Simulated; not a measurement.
# Se8Ti2Zr2, a composed functional: a self-consistent calculation at fixed positions

Program: an electronic-structure code (development build), plane waves with its own PAW datasets. The cell is a slab in vacuum. It was generated, and needn't be a real material.

## Input

Lengths are in Å, energies in eV and positions fractional. Keys for the starting density, mixing and convergence are left out.

```yaml
crystal:
  lattice:
    - [6.098513, 0.0, 0.0]
    - [-0.020851, -6.081047, 0.0]
    - [0.0, 0.0, 22.31805662]
  atoms:
    - { symbol: Se, position: [0.236571, 0.352031, 0.38520725] }
    - { symbol: Se, position: [0.259238, 0.367593, 0.53889113] }
    - { symbol: Se, position: [0.760694, 0.678949, 0.38639204] }
    - { symbol: Se, position: [0.743701, 0.709232, 0.5385382] }
    - { symbol: Ti, position: [0.008259, 0.010736, 0.38085753] }
    - { symbol: Ti, position: [0.006126, 0.041783, 0.53806571] }
    - { symbol: Se, position: [0.254472, 0.848752, 0.46217984] }
    - { symbol: Se, position: [0.247332, 0.8756, 0.61909164] }
    - { symbol: Se, position: [0.74742, 0.201301, 0.46328015] }
    - { symbol: Se, position: [0.753361, 0.198091, 0.61388143] }
    - { symbol: Zr, position: [0.002744, 0.523756, 0.46020972] }
    - { symbol: Zr, position: [0.009984, 0.547878, 0.61914247] }
kpoints:
  mp_grid: { grid: [3, 3, 1], shift: [0.5, 0.0, 0.0] }
magnetization:
  spin_polarized: false
scf:
  occupations: { method: fermi_dirac }
  lower_state_search: "off"
hamiltonian:
  pseudopotentials: { kind: paw }
  xc: { exchange: r2scan, correlation: pbesol }
efield:
  axis: 3
  dipole_correction: true
basis:
  ecutwfc: 500
```

## Result

- Free energy: -57303.3752 eV per cell, -4775.2813 eV per atom (its zero depends on the PAW datasets)
- Energy extrapolated to zero smearing: -57303.3433 eV per cell
- Valence electrons: 176
- k-points at the start of the run: 5
- Spin: not polarised

Electrons near each atom are the smooth valence density's integral over a sphere (radii in Å: Se 1.40, Ti 1.40, Zr 1.40). The spheres may overlap, only waves up to 11 Å⁻¹ are summed, and the values aren't ionic charges.

| Atom | Electrons |
|---|---|
| Se 1 | 15.18 |
| Se 2 | 15.26 |
| Se 3 | 15.19 |
| Se 4 | 15.19 |
| Ti 5 | 10.66 |
| Ti 6 | 11.00 |
| Se 7 | 15.22 |
| Se 8 | 15.17 |
| Se 9 | 15.19 |
| Se 10 | 15.10 |
| Zr 11 | 10.45 |
| Zr 12 | 10.02 |

Long-wave Fourier components of the smooth valence density, as its integral over the cell times exp(-iG·r), in electrons:

| h k l | d, Å | Re | Im |
|---|---|---|---|
| 0 0 1 | 22.318 | -150 | 0.47 |
| 0 0 2 | 11.159 | 84.4 | -0.29 |
| 0 0 3 | 7.439 | -13.7 | -0.41 |
| 1 0 0 | 6.098 | 40.3 | -1.63 |
| 0 1 0 | 6.081 | 0.68 | 0.12 |
| 1 0 1 | 5.883 | -33.3 | -0.74 |
| 1 0 -1 | 5.883 | -33.9 | 2.52 |
| 0 1 1 | 5.867 | 0.13 | 5.72 |
| 0 1 -1 | 5.867 | -0.74 | -5.48 |
| 0 0 4 | 5.580 | -30.8 | 0.79 |
| 1 0 2 | 5.351 | 17.0 | 3.20 |
| 1 0 -2 | 5.351 | 17.2 | -1.79 |
| 0 1 2 | 5.340 | -1.51 | -8.20 |
| 0 1 -2 | 5.340 | 0.50 | 7.00 |

This state isn't known to be the ground state.
